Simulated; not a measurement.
# Yb2N2, r2SCAN +U: a self-consistent calculation at fixed positions

Program: an electronic-structure code (development build), plane waves with its own PAW datasets. The cell is strained, with displaced atoms. It was generated, and needn't be a real material.

## Input

Lengths are in Å, energies in eV and positions fractional. Keys for the starting density, mixing and convergence are left out.

```yaml
crystal:
  lattice:
    - [-2.379228, 0.010864, 2.320771]
    - [2.422251, -0.019385, 2.363794]
    - [-0.030249, 4.758291, -0.008521]
  atoms:
    - { symbol: Yb, position: [0.992987, 0.037881, 0.013001], spin: -1.0 }
    - { symbol: Yb, position: [0.493677, 0.503604, 0.45981], spin: 1.0 }
    - { symbol: "N", position: [0.933228, 0.019921, 0.581929], spin: 0.0 }
    - { symbol: "N", position: [0.506431, 0.51957, 0.013945], spin: 0.0 }
kpoints:
  mp_grid: { grid: [5, 5, 4], shift: [0.0, 0.0, 0.5] }
magnetization:
  spin_polarized: true
scf:
  occupations: { method: fermi_dirac }
hamiltonian:
  pseudopotentials: { kind: paw }
  xc: r2scan
  hubbard:
    projectors: all-electron-ortho-atomic
    sites: [{ species: Yb, l: f, u_eff: 3.43 }]
basis:
  ecutwfc: 500
```

## Result

- Free energy: -28385.8628 eV per cell, -7096.4657 eV per atom (its zero depends on the PAW datasets)
- Energy extrapolated to zero smearing: -28385.8624 eV per cell
- Valence electrons: 58
- k-points at the start of the run: 50
- Spin: collinear
- Total spin moment of the cell: about 0.0 μB

Electrons near each atom are the smooth valence density's integral over a sphere (radii in Å: Yb 1.40, N 1.02). The spheres may overlap, only waves up to 11 Å⁻¹ are summed, and the values aren't ionic charges. The spin moments are the program's own, from other spheres that don't overlap.

| Atom | Electrons | Spin moment, μB |
|---|---|---|
| Yb 1 | 22.32 | -0.96 |
| Yb 2 | 22.24 | 0.96 |
| N 3 | 4.95 | 0.00 |
| N 4 | 4.98 | 0.00 |

Long-wave Fourier components of the smooth valence density, as its integral over the cell times exp(-iG·r), in electrons:

| h k l | d, Å | Re | Im |
|---|---|---|---|
| 0 0 1 | 4.758 | 1.14 | -4.81 |
| 0 1 0 | 3.383 | -0.49 | -3.73 |
| 1 0 0 | 3.323 | -0.34 | 1.81 |
| 0 1 -1 | 2.772 | 23.9 | -7.78 |
| 0 1 1 | 2.743 | 23.8 | 1.32 |
| 1 0 1 | 2.732 | 23.6 | 4.58 |
| 1 0 -1 | 2.716 | 25.0 | -4.09 |
| 1 -1 0 | 2.400 | 32.6 | 6.46 |
| 0 0 2 | 2.379 | 29.9 | 1.45 |
| 1 1 0 | 2.342 | 32.4 | -2.03 |
| 1 -1 1 | 2.154 | 0.41 | -1.59 |
| 1 -1 -1 | 2.132 | 0.57 | 5.22 |
| 1 1 -1 | 2.104 | 0.97 | -0.28 |
| 1 1 1 | 2.098 | -0.03 | -6.79 |

This state isn't known to be the ground state.
